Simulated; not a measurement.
# C8Pr6Co2, PBE: a self-consistent calculation at fixed positions

Program: an electronic-structure code (development build), plane waves with its own PAW datasets. The cell is a known structure type with other elements put in, then strained and with its atoms displaced. It was generated, and needn't be a real material.

## Input

Lengths are in Å, energies in eV and positions fractional. Keys for the starting density, mixing and convergence are left out.

```yaml
crystal:
  lattice:
    - [5.989175, -0.047801, -0.155337]
    - [3.046835, -6.744103, 0.072259]
    - [1.735152, 0.119616, -5.633381]
  atoms:
    - { symbol: C, position: [0.281915, 0.268423, 0.910572] }
    - { symbol: C, position: [0.455754, 0.254293, 0.064949] }
    - { symbol: C, position: [0.731396, 0.756637, 0.081957] }
    - { symbol: C, position: [0.546321, 0.743324, 0.910887] }
    - { symbol: C, position: [0.064323, 0.727456, 0.404474] }
    - { symbol: C, position: [0.208931, 0.7655, 0.595657] }
    - { symbol: C, position: [0.950216, 0.246295, 0.589848] }
    - { symbol: C, position: [0.784871, 0.259005, 0.416743] }
    - { symbol: Pr, position: [0.193319, 0.612054, 0.007531] }
    - { symbol: Pr, position: [0.813144, 0.38821, 0.013062] }
    - { symbol: Pr, position: [0.323523, 0.373977, 0.510478] }
    - { symbol: Pr, position: [0.697944, 0.602631, 0.504163] }
    - { symbol: Pr, position: [0.766983, 0.011871, 0.772209] }
    - { symbol: Pr, position: [0.256408, 0.00556, 0.242859] }
    - { symbol: Co, position: [0.262131, 0.983052, 0.730616] }
    - { symbol: Co, position: [0.712754, 0.005532, 0.264499] }
kpoints:
  mp_grid: { grid: [4, 3, 3], shift: [0.5, 0.5, 0.0] }
magnetization:
  spin_polarized: false
scf:
  occupations: { method: gaussian, width: 0.0601 }
  lower_state_search: "off"
hamiltonian:
  pseudopotentials: { kind: paw }
  xc: pbe
basis:
  ecutwfc: 420
```

## Result

- Free energy: -53862.4778 eV per cell, -3366.4049 eV per atom (its zero depends on the PAW datasets)
- Energy extrapolated to zero smearing: -53862.4213 eV per cell
- Valence electrons: 144
- k-points at the start of the run: 18
- Spin: not polarised

Electrons near each atom are the smooth valence density's integral over a sphere (radii in Å: C 1.06, Pr 1.40, Co 1.39). The spheres may overlap, only waves up to 11 Å⁻¹ are summed, and the values aren't ionic charges.

| Atom | Electrons |
|---|---|
| C 1 | 3.94 |
| C 2 | 3.94 |
| C 3 | 3.76 |
| C 4 | 3.71 |
| C 5 | 3.68 |
| C 6 | 3.78 |
| C 7 | 3.87 |
| C 8 | 3.90 |
| Pr 9 | 10.75 |
| Pr 10 | 10.68 |
| Pr 11 | 10.68 |
| Pr 12 | 10.68 |
| Pr 13 | 10.74 |
| Pr 14 | 10.66 |
| Co 15 | 16.70 |
| Co 16 | 16.62 |

Long-wave Fourier components of the smooth valence density, as its integral over the cell times exp(-iG·r), in electrons:

| h k l | d, Å | Re | Im |
|---|---|---|---|
| 0 1 0 | 6.714 | 19.8 | -1.23 |
| 0 0 1 | 5.582 | -1.03 | 0.23 |
| 1 1 0 | 5.284 | -1.16 | -0.08 |
| 1 0 0 | 5.174 | -3.99 | -0.23 |
| 1 0 1 | 4.563 | 17.8 | 3.16 |
| 1 1 1 | 4.519 | 14.1 | 7.60 |
| 0 1 -1 | 4.394 | -0.68 | 0.50 |
| 0 1 1 | 4.197 | -3.15 | 1.12 |
| 1 2 0 | 3.566 | 0.92 | 0.28 |
| 1 -1 0 | 3.466 | -6.15 | -1.81 |
| 1 1 -1 | 3.393 | -19.3 | -2.34 |
| 0 2 0 | 3.357 | 22.1 | 1.40 |
| 1 0 -1 | 3.317 | -17.2 | -1.39 |
| 1 -1 1 | 3.307 | -1.22 | 6.17 |

This state isn't known to be the ground state.
